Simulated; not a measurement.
# N2P2O8, r2SCAN: a self-consistent calculation at fixed positions

Program: an electronic-structure code (development build), plane waves with its own PAW datasets. The cell is a known structure type with other elements put in, at an estimated volume. It was generated, and needn't be a real material.

## Input

Lengths are in Å, energies in eV and positions fractional. Keys for the starting density, mixing and convergence are left out.

```yaml
crystal:
  lattice:
    - [4.500722, 0.0, 0.0]
    - [0.0, 5.448223, 0.0]
    - [-0.076814, 0.0, 4.732181]
  atoms:
    - { symbol: "N", position: [0.5, 0.675, 0.25] }
    - { symbol: "N", position: [0.5, 0.325, 0.75] }
    - { symbol: P, position: [0.0, 0.1818, 0.25] }
    - { symbol: P, position: [0.0, 0.8182, 0.75] }
    - { symbol: O, position: [0.22, 0.106, 0.935] }
    - { symbol: O, position: [0.78, 0.106, 0.565] }
    - { symbol: O, position: [0.78, 0.894, 0.065] }
    - { symbol: O, position: [0.22, 0.894, 0.435] }
    - { symbol: O, position: [0.255, 0.377, 0.401] }
    - { symbol: O, position: [0.745, 0.377, 0.099] }
    - { symbol: O, position: [0.745, 0.623, 0.599] }
    - { symbol: O, position: [0.255, 0.623, 0.901] }
kpoints:
  mp_grid: { grid: [4, 4, 4], shift: [0.5, 0.0, 0.5] }
magnetization:
  spin_polarized: false
scf:
  occupations: { method: fermi_dirac }
  lower_state_search: "off"
hamiltonian:
  pseudopotentials: { kind: paw }
  xc: r2scan
basis:
  ecutwfc: 500
```

## Result

- Free energy: -6812.0443 eV per cell, -567.6704 eV per atom (its zero depends on the PAW datasets)
- Energy extrapolated to zero smearing: -6812.0320 eV per cell
- Valence electrons: 68
- k-points at the start of the run: 24
- Spin: not polarised

Electrons near each atom are the smooth valence density's integral over a sphere (radii in Å: N 1.02, P 1.39, O 0.95). The spheres may overlap, only waves up to 11 Å⁻¹ are summed, and the values aren't ionic charges.

| Atom | Electrons |
|---|---|
| N 1 | 3.98 |
| N 2 | 3.98 |
| P 3 | 6.30 |
| P 4 | 6.30 |
| O 5 | 5.56 |
| O 6 | 5.56 |
| O 7 | 5.56 |
| O 8 | 5.56 |
| O 9 | 5.58 |
| O 10 | 5.58 |
| O 11 | 5.58 |
| O 12 | 5.58 |

Long-wave Fourier components of the smooth valence density, as its integral over the cell times exp(-iG·r), in electrons:

| h k l | d, Å | Re | Im |
|---|---|---|---|
| 0 1 0 | 5.448 | 0.43 | 0.00 |
| 1 0 0 | 4.500 | 1.07 | 0.00 |
| 0 1 1 | 3.573 | -0.80 | 0.00 |
| 0 1 -1 | 3.573 | 0.80 | 0.00 |
| 1 1 0 | 3.470 | 7.67 | 0.00 |
| 1 -1 0 | 3.470 | 7.67 | 0.00 |
| 1 1 -1 | 2.815 | 6.30 | 0.00 |
| 1 -1 -1 | 2.815 | -6.30 | 0.00 |
| 1 1 1 | 2.781 | -5.68 | 0.00 |
| 1 -1 1 | 2.781 | 5.68 | 0.00 |
| 0 2 0 | 2.724 | -0.36 | 0.00 |
| 0 0 2 | 2.366 | 8.52 | 0.00 |
| 0 2 1 | 2.361 | 9.13 | 0.00 |
| 0 2 -1 | 2.361 | -9.13 | 0.00 |

This state isn't known to be the ground state.
